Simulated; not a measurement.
# Sn8Yb4Ir4, r2SCAN +U: a self-consistent calculation at fixed positions

Program: an electronic-structure code (development build), plane waves with its own PAW datasets. The cell is a known structure type with other elements put in, at an estimated volume. It was generated, and needn't be a real material.

## Input

Lengths are in Å, energies in eV and positions fractional. Keys for the starting density, mixing and convergence are left out.

```yaml
crystal:
  lattice:
    - [0.0, 0.0, 9.344314]
    - [4.438918, 0.0, 0.0]
    - [2.219459, 8.35648, -4.672157]
  atoms:
    - { symbol: Sn, position: [0.588, 0.412, 0.176] }
    - { symbol: Sn, position: [0.412, 0.588, 0.824] }
    - { symbol: Yb, position: [0.7171, 0.7829, 0.4342] }
    - { symbol: Yb, position: [0.2829, 0.2171, 0.5658] }
    - { symbol: Sn, position: [0.6412, 0.2064, 0.5872] }
    - { symbol: Sn, position: [0.054, 0.7936, 0.4128] }
    - { symbol: Sn, position: [0.3588, 0.7936, 0.4128] }
    - { symbol: Sn, position: [0.946, 0.2064, 0.5872] }
    - { symbol: Ir, position: [0.3905, 0.3566, 0.2868] }
    - { symbol: Ir, position: [0.1037, 0.6434, 0.7132] }
    - { symbol: Ir, position: [0.6095, 0.6434, 0.7132] }
    - { symbol: Ir, position: [0.8963, 0.3566, 0.2868] }
    - { symbol: Sn, position: [0.0707, 0.4293, 0.1414] }
    - { symbol: Sn, position: [0.9293, 0.5707, 0.8586] }
    - { symbol: Yb, position: [0.268, 0.0, 0.0] }
    - { symbol: Yb, position: [0.732, 0.0, 0.0] }
kpoints:
  mp_grid: { grid: [3, 4, 2], shift: [0.5, 0.0, 0.0] }
magnetization:
  spin_polarized: false
scf:
  occupations: { method: cold, width: 0.0307 }
hamiltonian:
  pseudopotentials: { kind: paw }
  xc: r2scan
  hubbard:
    projectors: all-electron-ortho-atomic
    sites: [{ species: Yb, l: f, u_eff: 5.8 }]
basis:
  ecutwfc: 500
```

## Result

- Free energy: -151333.0140 eV per cell, -9458.3134 eV per atom (its zero depends on the PAW datasets)
- Energy extrapolated to zero smearing: -151333.0131 eV per cell
- Valence electrons: 276
- k-points at the start of the run: 14
- Spin: not polarised

Electrons near each atom are the smooth valence density's integral over a sphere (radii in Å: Sn 1.40, Yb 1.40, Ir 1.40). The spheres may overlap, only waves up to 11 Å⁻¹ are summed, and the values aren't ionic charges.

| Atom | Electrons |
|---|---|
| Sn 1 | 12.54 |
| Sn 2 | 12.54 |
| Yb 3 | 22.30 |
| Yb 4 | 22.30 |
| Sn 5 | 12.58 |
| Sn 6 | 12.58 |
| Sn 7 | 12.58 |
| Sn 8 | 12.58 |
| Ir 9 | 16.22 |
| Ir 10 | 16.22 |
| Ir 11 | 16.22 |
| Ir 12 | 16.22 |
| Sn 13 | 12.60 |
| Sn 14 | 12.60 |
| Yb 15 | 22.04 |
| Yb 16 | 22.04 |

Eigenvalues of the Hubbard occupation matrices (for one spin):

- Yb 3 4f: 0.99 0.99 0.99 0.99 0.99 1.00 1.00
- Yb 4 4f: 0.99 0.99 0.99 0.99 0.99 1.00 1.00
- Yb 15 4f: 0.99 0.99 1.00 1.00 1.00 1.00 1.00
- Yb 16 4f: 0.99 0.99 1.00 1.00 1.00 1.00 1.00

Long-wave Fourier components of the smooth valence density, as its integral over the cell times exp(-iG·r), in electrons:

| h k l | d, Å | Re | Im |
|---|---|---|---|
| 0 0 1 | 8.357 | -26.9 | 0.00 |
| 1 0 0 | 8.156 | -4.33 | 0.00 |
| 1 0 -1 | 8.156 | -4.33 | 0.00 |
| 1 0 1 | 4.785 | 6.64 | 0.00 |
| 1 0 -2 | 4.785 | 6.64 | 0.00 |
| 2 0 -1 | 4.672 | -24.4 | 0.00 |
| 0 1 0 | 4.290 | -10.9 | 0.00 |
| 0 1 1 | 4.290 | -10.9 | 0.00 |
| 0 0 2 | 4.178 | 21.0 | 0.00 |
| 2 0 0 | 4.078 | -27.3 | 0.00 |
| 2 0 -2 | 4.078 | -27.3 | 0.00 |
| 1 1 0 | 4.010 | -20.1 | 0.00 |
| 1 -1 -1 | 4.010 | -20.1 | 0.00 |
| 1 1 1 | 3.615 | 7.50 | 0.00 |

This state isn't known to be the ground state.
